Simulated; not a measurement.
# KZn4P3SrAs2Cu4, PBE: a self-consistent calculation at fixed positions

Program: an electronic-structure code (development build), plane waves with its own PAW datasets. The cell is a stack of two films. It was generated, and needn't be a real material.

## Input

Lengths are in Å, energies in eV and positions fractional. Keys for the starting density, mixing and convergence are left out.

```yaml
crystal:
  lattice:
    - [4.089702, -0.005194, -0.004259]
    - [1.029653, 9.890998, 0.007179]
    - [-0.007867, 0.006443, 7.666657]
  atoms:
    - { symbol: K, position: [0.777061, 0.921651, 0.3675] }
    - { symbol: Zn, position: [0.776373, 0.484649, 0.16323] }
    - { symbol: Zn, position: [0.300501, 0.311892, 0.06486] }
    - { symbol: Zn, position: [0.293277, 0.182173, 0.474535] }
    - { symbol: Zn, position: [0.327783, 0.678005, 0.298289] }
    - { symbol: P, position: [0.793336, 0.68582, 0.086411] }
    - { symbol: P, position: [0.318574, 0.106687, 0.132291] }
    - { symbol: P, position: [0.297768, 0.440845, 0.383664] }
    - { symbol: Sr, position: [0.571577, 0.938943, 0.743719] }
    - { symbol: As, position: [0.234317, 0.642659, 0.865391] }
    - { symbol: As, position: [0.950675, 0.186303, 0.664752] }
    - { symbol: Cu, position: [0.350675, 0.349068, 0.807067] }
    - { symbol: Cu, position: [0.784233, 0.514206, 0.699583] }
    - { symbol: Cu, position: [0.917556, 0.209311, 0.923699] }
    - { symbol: Cu, position: [0.207456, 0.658864, 0.588631] }
kpoints:
  mp_grid: { grid: [5, 2, 3], shift: [0.0, 0.0, 0.0] }
magnetization:
  spin_polarized: false
scf:
  occupations: { method: fermi_dirac, width: 0.0476 }
  lower_state_search: "off"
hamiltonian:
  pseudopotentials: { kind: paw }
  xc: pbe
basis:
  ecutwfc: 420
```

## Result

- Free energy: -56832.9017 eV per cell, -3788.8601 eV per atom (its zero depends on the PAW datasets)
- Energy extrapolated to zero smearing: -56832.8825 eV per cell
- Valence electrons: 188
- k-points at the start of the run: 16
- Spin: not polarised

Electrons near each atom are the smooth valence density's integral over a sphere (radii in Å: K 1.40, Zn 1.40, P 1.39, Sr 1.40, As 1.40, Cu 1.40). The spheres may overlap, only waves up to 11 Å⁻¹ are summed, and the values aren't ionic charges.

| Atom | Electrons |
|---|---|
| K 1 | 7.92 |
| Zn 2 | 11.45 |
| Zn 3 | 12.01 |
| Zn 4 | 11.57 |
| Zn 5 | 11.35 |
| P 6 | 4.64 |
| P 7 | 4.49 |
| P 8 | 4.30 |
| Sr 9 | 7.98 |
| As 10 | 14.11 |
| As 11 | 14.81 |
| Cu 12 | 18.69 |
| Cu 13 | 18.23 |
| Cu 14 | 19.09 |
| Cu 15 | 18.77 |

Long-wave Fourier components of the smooth valence density, as its integral over the cell times exp(-iG·r), in electrons:

| h k l | d, Å | Re | Im |
|---|---|---|---|
| 0 1 0 | 9.892 | -40.7 | -22.6 |
| 0 0 1 | 7.667 | 2.91 | 42.3 |
| 0 1 1 | 6.065 | 8.65 | -36.1 |
| 0 1 -1 | 6.055 | -24.2 | -9.74 |
| 0 2 0 | 4.946 | -22.9 | -31.9 |
| 0 2 1 | 4.159 | -0.40 | 9.86 |
| 0 2 -1 | 4.153 | -19.4 | 23.0 |
| 1 0 0 | 4.068 | 10.4 | -24.2 |
| 1 1 0 | 3.906 | 6.99 | 1.76 |
| 0 0 2 | 3.833 | -17.4 | -2.77 |
| 1 -1 0 | 3.634 | -1.32 | 21.3 |
| 1 0 -1 | 3.597 | -0.78 | -4.99 |
| 1 0 1 | 3.590 | 3.30 | 20.1 |
| 0 1 2 | 3.576 | 24.4 | 2.04 |

This state isn't known to be the ground state.
